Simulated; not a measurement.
# Cl8PdGe2C, revPBE: a self-consistent calculation at fixed positions

Program: an electronic-structure code (development build), plane waves with its own PAW datasets. The cell is a crystal's, with a point defect. It was generated, and needn't be a real material.

## Input

Lengths are in Å, energies in eV and positions fractional. Keys for the starting density, mixing and convergence are left out.

```yaml
crystal:
  lattice:
    - [6.287999, 3.899159, -0.073366]
    - [6.29331, -3.907491, -0.007206]
    - [0.604126, 0.058557, -7.128338]
  atoms:
    - { symbol: Cl, position: [0.330228, 0.90146, 0.843123] }
    - { symbol: Cl, position: [0.094534, 0.671514, 0.146541] }
    - { symbol: Cl, position: [0.666372, 0.106948, 0.149688] }
    - { symbol: Cl, position: [0.899932, 0.327718, 0.847848] }
    - { symbol: Cl, position: [0.383186, 0.392705, 0.706157] }
    - { symbol: Cl, position: [0.610335, 0.613052, 0.302678] }
    - { symbol: Pd, position: [0.000296, 0.00089, 0.994527] }
    - { symbol: Cl, position: [0.159378, 0.166988, 0.369231] }
    - { symbol: Cl, position: [0.827917, 0.837754, 0.63566] }
    - { symbol: Ge, position: [0.21029, 0.207321, 0.671619] }
    - { symbol: Ge, position: [0.790535, 0.783057, 0.332143] }
    - { symbol: C, position: [0.794829, 0.265152, 0.52938] }
kpoints:
  mp_grid: { grid: [3, 3, 3], shift: [0.0, 0.0, 0.0] }
magnetization:
  spin_polarized: false
scf:
  occupations: { method: fermi_dirac }
  lower_state_search: "off"
hamiltonian:
  pseudopotentials: { kind: paw }
  xc: revpbe
basis:
  ecutwfc: 420
```

## Result

- Free energy: -24484.6739 eV per cell, -2040.3895 eV per atom (its zero depends on the PAW datasets)
- Energy extrapolated to zero smearing: -24484.4366 eV per cell
- Valence electrons: 106
- k-points at the start of the run: 14
- Spin: not polarised

Electrons near each atom are the smooth valence density's integral over a sphere (radii in Å: Cl 1.28, Pd 1.40, Ge 1.40, C 1.06). The spheres may overlap, only waves up to 11 Å⁻¹ are summed, and the values aren't ionic charges.

| Atom | Electrons |
|---|---|
| Cl 1 | 6.23 |
| Cl 2 | 6.22 |
| Cl 3 | 6.18 |
| Cl 4 | 6.20 |
| Cl 5 | 6.16 |
| Cl 6 | 6.17 |
| Pd 7 | 17.20 |
| Cl 8 | 6.15 |
| Cl 9 | 6.16 |
| Ge 10 | 12.89 |
| Ge 11 | 12.84 |
| C 12 | 2.86 |

Long-wave Fourier components of the smooth valence density, as its integral over the cell times exp(-iG·r), in electrons:

| h k l | d, Å | Re | Im |
|---|---|---|---|
| 0 0 1 | 7.124 | 3.05 | 1.90 |
| 0 1 0 | 6.634 | 22.7 | -3.48 |
| 1 0 0 | 6.617 | 24.3 | 3.42 |
| 1 1 0 | 6.265 | -3.42 | -1.96 |
| 1 0 1 | 5.006 | 34.3 | -2.73 |
| 0 1 1 | 4.939 | 35.9 | 3.68 |
| 1 1 1 | 4.932 | 36.5 | 2.97 |
| 0 1 -1 | 4.775 | -8.92 | 1.09 |
| 1 0 -1 | 4.704 | -9.38 | -3.62 |
| 1 1 -1 | 4.506 | 16.0 | 0.96 |
| 1 -1 0 | 3.903 | 34.5 | 0.26 |
| 1 2 0 | 3.687 | -8.09 | -3.85 |
| 2 1 0 | 3.678 | -5.78 | 1.30 |
| 0 0 2 | 3.562 | -9.13 | 0.33 |

This state isn't known to be the ground state.
